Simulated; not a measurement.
# Ga5CeNiLu2Si2Au2, PBE: a self-consistent calculation at fixed positions

Program: an electronic-structure code (development build), plane waves with its own PAW datasets. The cell is a stack of two films. It was generated, and needn't be a real material.

## Input

Lengths are in Å, energies in eV and positions fractional. Keys for the starting density, mixing and convergence are left out.

```yaml
crystal:
  lattice:
    - [4.469112, -0.070092, -0.111037]
    - [0.114378, -6.806278, 0.137654]
    - [-0.225046, -0.17097, 8.885216]
  atoms:
    - { symbol: Ga, position: [0.162059, 0.839846, 0.120248] }
    - { symbol: Ga, position: [0.638791, 0.85901, 0.370325] }
    - { symbol: Ga, position: [0.160626, 0.217124, 0.119668] }
    - { symbol: Ga, position: [0.644474, 0.243785, 0.371453] }
    - { symbol: Ce, position: [0.173329, 0.516741, 0.375843] }
    - { symbol: Ni, position: [0.11392, 0.009167, 0.350947] }
    - { symbol: Ga, position: [0.694118, 0.558822, 0.103689] }
    - { symbol: Lu, position: [0.782131, 0.843355, 0.887879] }
    - { symbol: Lu, position: [0.796396, 0.305637, 0.870008] }
    - { symbol: Si, position: [0.749047, 0.119167, 0.570252] }
    - { symbol: Si, position: [0.797387, 0.477143, 0.596556] }
    - { symbol: Au, position: [0.337686, 0.014371, 0.73809] }
    - { symbol: Au, position: [0.373893, 0.566237, 0.744939] }
kpoints:
  mp_grid: { grid: [4, 3, 2], shift: [0.5, 0.5, 0.5] }
magnetization:
  spin_polarized: false
scf:
  occupations: { method: fermi_dirac }
  lower_state_search: "off"
hamiltonian:
  pseudopotentials: { kind: paw }
  xc: pbe
basis:
  ecutwfc: 420
```

## Result

- Free energy: -88365.1771 eV per cell, -6797.3213 eV per atom (its zero depends on the PAW datasets)
- Energy extrapolated to zero smearing: -88365.0180 eV per cell
- Valence electrons: 191
- k-points at the start of the run: 12
- Spin: not polarised

Electrons near each atom are the smooth valence density's integral over a sphere (radii in Å: Ga 1.40, Ce 1.40, Ni 1.38, Lu 1.40, Si 1.40, Au 1.40). The spheres may overlap, only waves up to 11 Å⁻¹ are summed, and the values aren't ionic charges.

| Atom | Electrons |
|---|---|
| Ga 1 | 12.11 |
| Ga 2 | 12.05 |
| Ga 3 | 12.00 |
| Ga 4 | 12.59 |
| Ce 5 | 9.46 |
| Ni 6 | 17.66 |
| Ga 7 | 11.94 |
| Lu 8 | 23.03 |
| Lu 9 | 23.00 |
| Si 10 | 3.80 |
| Si 11 | 3.55 |
| Au 12 | 17.92 |
| Au 13 | 17.88 |

Long-wave Fourier components of the smooth valence density, as its integral over the cell times exp(-iG·r), in electrons:

| h k l | d, Å | Re | Im |
|---|---|---|---|
| 0 0 1 | 8.871 | 19.3 | 8.03 |
| 0 1 0 | 6.800 | 18.3 | 0.44 |
| 0 1 1 | 5.506 | -8.71 | -3.43 |
| 0 1 -1 | 5.294 | -6.05 | 14.7 |
| 1 0 0 | 4.463 | 1.67 | 12.3 |
| 0 0 2 | 4.436 | -27.1 | 45.8 |
| 1 0 -1 | 4.071 | 25.2 | 37.7 |
| 1 0 1 | 3.907 | -0.04 | 1.59 |
| 1 1 0 | 3.791 | 16.1 | -20.0 |
| 0 1 2 | 3.786 | 0.11 | 19.4 |
| 1 -1 0 | 3.674 | 9.18 | -6.94 |
| 0 1 -2 | 3.648 | -11.4 | -19.9 |
| 1 1 -1 | 3.512 | 3.31 | -11.7 |
| 1 -1 -1 | 3.474 | 23.8 | 9.07 |

This state isn't known to be the ground state.
